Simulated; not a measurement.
# Ag3Dy3Ge3BaGaHSn, PBE +U: a self-consistent calculation at fixed positions

Program: an electronic-structure code (development build), plane waves with its own PAW datasets. The cell is a stack of two films. It was generated, and needn't be a real material.

## Input

Lengths are in Å, energies in eV and positions fractional. Keys for the starting density, mixing and convergence are left out.

```yaml
crystal:
  lattice:
    - [4.395299, 0.000318, -0.080185]
    - [0.00045, 6.121619, -0.054932]
    - [-0.195903, -0.09477, 10.435802]
  atoms:
    - { symbol: Ag, position: [0.502679, 0.207335, 0.125076] }
    - { symbol: Ag, position: [0.503752, 0.693816, 0.34572] }
    - { symbol: Ag, position: [0.019034, 0.197304, 0.551798] }
    - { symbol: Dy, position: [0.019038, 0.499162, 0.183251] }
    - { symbol: Dy, position: [0.032825, 0.608262, 0.557076] }
    - { symbol: Dy, position: [0.001791, 0.98879, 0.284884] }
    - { symbol: Ge, position: [0.493902, 0.311252, 0.386358] }
    - { symbol: Ge, position: [0.493156, 0.940943, 0.550537] }
    - { symbol: Ge, position: [0.492891, 0.82901, 0.073446] }
    - { symbol: Ba, position: [0.851027, 0.236637, 0.815676] }
    - { symbol: Ga, position: [0.355068, 0.775241, 0.698147] }
    - { symbol: H, position: [0.344427, 0.09736, 0.700356] }
    - { symbol: Sn, position: [0.341548, 0.675398, 0.916278] }
kpoints:
  mp_grid: { grid: [4, 3, 2], shift: [0.0, 0.0, 0.0] }
magnetization:
  spin_polarized: false
scf:
  occupations: { method: cold, width: 0.1698 }
hamiltonian:
  pseudopotentials: { kind: paw }
  xc: pbe
  hubbard:
    projectors: all-electron-ortho-atomic
    sites: [{ species: Dy, l: f, u_eff: 3.88 }]
basis:
  ecutwfc: 420
```

## Result

- Free energy: -83222.1565 eV per cell, -6401.7043 eV per atom (its zero depends on the PAW datasets)
- Energy extrapolated to zero smearing: -83222.1594 eV per cell
- Valence electrons: 197
- k-points at the start of the run: 14
- Spin: not polarised

Electrons near each atom are the smooth valence density's integral over a sphere (radii in Å: Ag 1.40, Dy 1.40, Ge 1.40, Ba 1.40, Ga 1.40, H 0.66, Sn 1.40). The spheres may overlap, only waves up to 11 Å⁻¹ are summed, and the values aren't ionic charges.

| Atom | Electrons |
|---|---|
| Ag 1 | 18.25 |
| Ag 2 | 18.37 |
| Ag 3 | 18.29 |
| Dy 4 | 18.05 |
| Dy 5 | 18.30 |
| Dy 6 | 18.08 |
| Ge 7 | 13.02 |
| Ge 8 | 13.52 |
| Ge 9 | 13.77 |
| Ba 10 | 7.41 |
| Ga 11 | 13.08 |
| H 12 | 0.64 |
| Sn 13 | 12.94 |

Eigenvalues of the Hubbard occupation matrices (for one spin):

- Dy 4 4f: 0.00 0.01 0.97 0.98 0.99 0.99 0.99
- Dy 5 4f: 0.00 0.01 0.96 0.97 0.99 0.99 0.99
- Dy 6 4f: 0.00 0.01 0.97 0.98 0.98 0.99 0.99

Long-wave Fourier components of the smooth valence density, as its integral over the cell times exp(-iG·r), in electrons:

| h k l | d, Å | Re | Im |
|---|---|---|---|
| 0 0 1 | 10.429 | -29.1 | -34.5 |
| 0 1 0 | 6.121 | 1.29 | 14.0 |
| 0 1 -1 | 5.321 | 5.17 | -0.70 |
| 0 1 1 | 5.238 | -13.5 | 3.25 |
| 0 0 2 | 5.215 | 3.72 | -24.8 |
| 1 0 0 | 4.393 | -13.0 | -21.5 |
| 1 0 -1 | 4.103 | -28.6 | -5.43 |
| 0 1 -2 | 4.005 | 7.68 | 3.96 |
| 1 0 1 | 3.996 | -10.7 | 8.19 |
| 0 1 2 | 3.934 | -7.86 | -8.19 |
| 1 -1 0 | 3.570 | -33.1 | 24.3 |
| 1 1 0 | 3.568 | 3.66 | -14.5 |
| 0 0 3 | 3.476 | -9.26 | 17.4 |
| 1 0 -2 | 3.423 | -5.57 | 12.6 |

A later search on this cell and these settings reached a state 1.5 meV per atom lower, so the state above isn't the ground state.
